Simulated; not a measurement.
# Rb2InNaF6, PBE with spin-orbit coupling: a self-consistent calculation at fixed positions

Program: an electronic-structure code (development build), plane waves with its own PAW datasets. The cell is a known structure type with other elements put in, at an estimated volume. It was generated, and needn't be a real material.

## Input

Lengths are in Å, energies in eV and positions fractional. Keys for the starting density, mixing and convergence are left out.

```yaml
crystal:
  lattice:
    - [0.0, 4.453279, 4.453279]
    - [4.453279, 0.0, 4.453279]
    - [4.453279, 4.453279, 0.0]
  atoms:
    - { symbol: Rb, position: [0.25, 0.25, 0.25] }
    - { symbol: Rb, position: [0.75, 0.75, 0.75] }
    - { symbol: In, position: [0.0, 0.0, 0.0] }
    - { symbol: Na, position: [0.5, 0.5, 0.5] }
    - { symbol: F, position: [0.771, 0.229, 0.229] }
    - { symbol: F, position: [0.229, 0.771, 0.229] }
    - { symbol: F, position: [0.229, 0.771, 0.771] }
    - { symbol: F, position: [0.771, 0.229, 0.771] }
    - { symbol: F, position: [0.229, 0.229, 0.771] }
    - { symbol: F, position: [0.771, 0.771, 0.229] }
kpoints:
  mp_grid: { grid: [4, 4, 4], shift: [0.0, 0.0, 0.0] }
magnetization:
  noncollinear: true
  spin_orbit: true
scf:
  occupations: { method: fermi_dirac, width: 0.1089 }
hamiltonian:
  pseudopotentials: { kind: paw_fr }
  xc: pbe
basis:
  ecutwfc: 420
```

## Result

- Free energy: -18482.5884 eV per cell, -1848.2588 eV per atom (its zero depends on the PAW datasets)
- Energy extrapolated to zero smearing: -18482.5884 eV per cell
- Valence electrons: 82
- k-points at the start of the run: 8
- Spin: spinor wavefunctions, with every site's spin moment under 0.01 μB

Electrons near each atom are the smooth valence density's integral over a sphere (radii in Å: Rb 1.40, In 1.40, Na 1.40, F 0.96). The spheres may overlap, only waves up to 11 Å⁻¹ are summed, and the values aren't ionic charges.

| Atom | Electrons |
|---|---|
| Rb 1 | 7.45 |
| Rb 2 | 7.45 |
| In 3 | 11.94 |
| Na 4 | 8.26 |
| F 5 | 6.72 |
| F 6 | 6.72 |
| F 7 | 6.72 |
| F 8 | 6.72 |
| F 9 | 6.72 |
| F 10 | 6.72 |

Long-wave Fourier components of the smooth valence density, as its integral over the cell times exp(-iG·r), in electrons:

| h k l | d, Å | Re | Im |
|---|---|---|---|
| 0 0 1 | 5.142 | 7.62 | 0.00 |
| 0 1 0 | 5.142 | 7.62 | 0.00 |
| 1 0 0 | 5.142 | 7.62 | 0.00 |
| 1 1 1 | 5.142 | 7.62 | 0.00 |
| 0 1 1 | 4.453 | 18.3 | 0.00 |
| 1 0 1 | 4.453 | 18.3 | 0.00 |
| 1 1 0 | 4.453 | 18.3 | 0.00 |
| 0 1 -1 | 3.149 | 12.8 | 0.00 |
| 1 0 -1 | 3.149 | 12.8 | 0.00 |
| 1 1 2 | 3.149 | 12.8 | 0.00 |
| 1 -1 0 | 3.149 | 12.8 | 0.00 |
| 1 2 1 | 3.149 | 12.8 | 0.00 |
| 2 1 1 | 3.149 | 12.8 | 0.00 |
| 1 1 -1 | 2.685 | -0.80 | 0.00 |

This state isn't known to be the ground state.
